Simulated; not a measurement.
# PbO8Cu6, PBE +U: a self-consistent calculation at fixed positions

Program: an electronic-structure code (development build), plane waves with its own PAW datasets. The cell matches entry 2102005 of the Crystallography Open Database, at 0.997 times its volume per atom.

## Input

Lengths are in Å, energies in eV and positions fractional. Keys for the starting density, mixing and convergence are left out.

```yaml
crystal:
  lattice:
    - [0.0, 4.30745153, 4.30745153]
    - [4.30745153, 0.0, 4.30745153]
    - [4.30745153, 4.30745153, 0.0]
  atoms:
    - { symbol: Pb, position: [0.0, 0.0, 0.0] }
    - { symbol: O, position: [0.748, 0.252, 0.252] }
    - { symbol: O, position: [0.252, 0.748, 0.252] }
    - { symbol: O, position: [0.252, 0.748, 0.748] }
    - { symbol: O, position: [0.748, 0.252, 0.748] }
    - { symbol: O, position: [0.252, 0.252, 0.748] }
    - { symbol: O, position: [0.748, 0.748, 0.252] }
    - { symbol: O, position: [0.25, 0.25, 0.25] }
    - { symbol: O, position: [0.75, 0.75, 0.75] }
    - { symbol: Cu, position: [0.5, 0.0, 0.0], spin: 1.0 }
    - { symbol: Cu, position: [0.5, 0.0, 0.5], spin: 1.0 }
    - { symbol: Cu, position: [0.0, 0.5, 0.5], spin: 1.0 }
    - { symbol: Cu, position: [0.0, 0.5, 0.0], spin: 1.0 }
    - { symbol: Cu, position: [0.5, 0.5, 0.0], spin: 1.0 }
    - { symbol: Cu, position: [0.0, 0.0, 0.5], spin: 1.0 }
kpoints:
  mp_grid: { grid: [4, 4, 4], shift: [0.0, 0.0, 0.0] }
magnetization:
  spin_polarized: true
scf:
  occupations: { method: fermi_dirac }
hamiltonian:
  pseudopotentials: { kind: paw }
  xc: pbe
  hubbard:
    projectors: all-electron-ortho-atomic
    sites: [{ species: Cu, l: d, u_eff: 3.03 }]
basis:
  ecutwfc: 420
```

## Result

- Free energy: -56178.8311 eV per cell, -3745.2554 eV per atom (its zero depends on the PAW datasets)
- Energy extrapolated to zero smearing: -56178.6922 eV per cell
- Valence electrons: 176
- k-points at the start of the run: 8
- Spin: collinear, with every site's spin moment under 0.01 μB

Electrons near each atom are the smooth valence density's integral over a sphere (radii in Å: Pb 1.40, O 0.95, Cu 1.40). The spheres may overlap, only waves up to 11 Å⁻¹ are summed, and the values aren't ionic charges.

| Atom | Electrons |
|---|---|
| Pb 1 | 12.42 |
| O 2 | 5.62 |
| O 3 | 5.62 |
| O 4 | 5.62 |
| O 5 | 5.62 |
| O 6 | 5.62 |
| O 7 | 5.62 |
| O 8 | 5.59 |
| O 9 | 5.59 |
| Cu 10 | 18.59 |
| Cu 11 | 18.59 |
| Cu 12 | 18.59 |
| Cu 13 | 18.59 |
| Cu 14 | 18.59 |
| Cu 15 | 18.59 |

Long-wave Fourier components of the smooth valence density, as its integral over the cell times exp(-iG·r), in electrons:

| h k l | d, Å | Re | Im |
|---|---|---|---|
| 0 0 1 | 4.974 | 10.1 | 0.00 |
| 0 1 0 | 4.974 | 10.1 | 0.00 |
| 1 0 0 | 4.974 | 10.1 | 0.00 |
| 1 1 1 | 4.974 | 10.1 | 0.00 |
| 0 1 1 | 4.308 | -22.8 | 0.00 |
| 1 0 1 | 4.308 | -22.8 | 0.00 |
| 1 1 0 | 4.308 | -22.8 | 0.00 |
| 0 1 -1 | 3.046 | -21.6 | 0.00 |
| 1 0 -1 | 3.046 | -21.6 | 0.00 |
| 1 1 2 | 3.046 | -21.6 | 0.00 |
| 1 2 1 | 3.046 | -21.6 | 0.00 |
| 1 -1 0 | 3.046 | -21.6 | 0.00 |
| 2 1 1 | 3.046 | -21.6 | 0.00 |
| 0 1 2 | 2.598 | 6.43 | 0.00 |

This state isn't known to be the ground state.
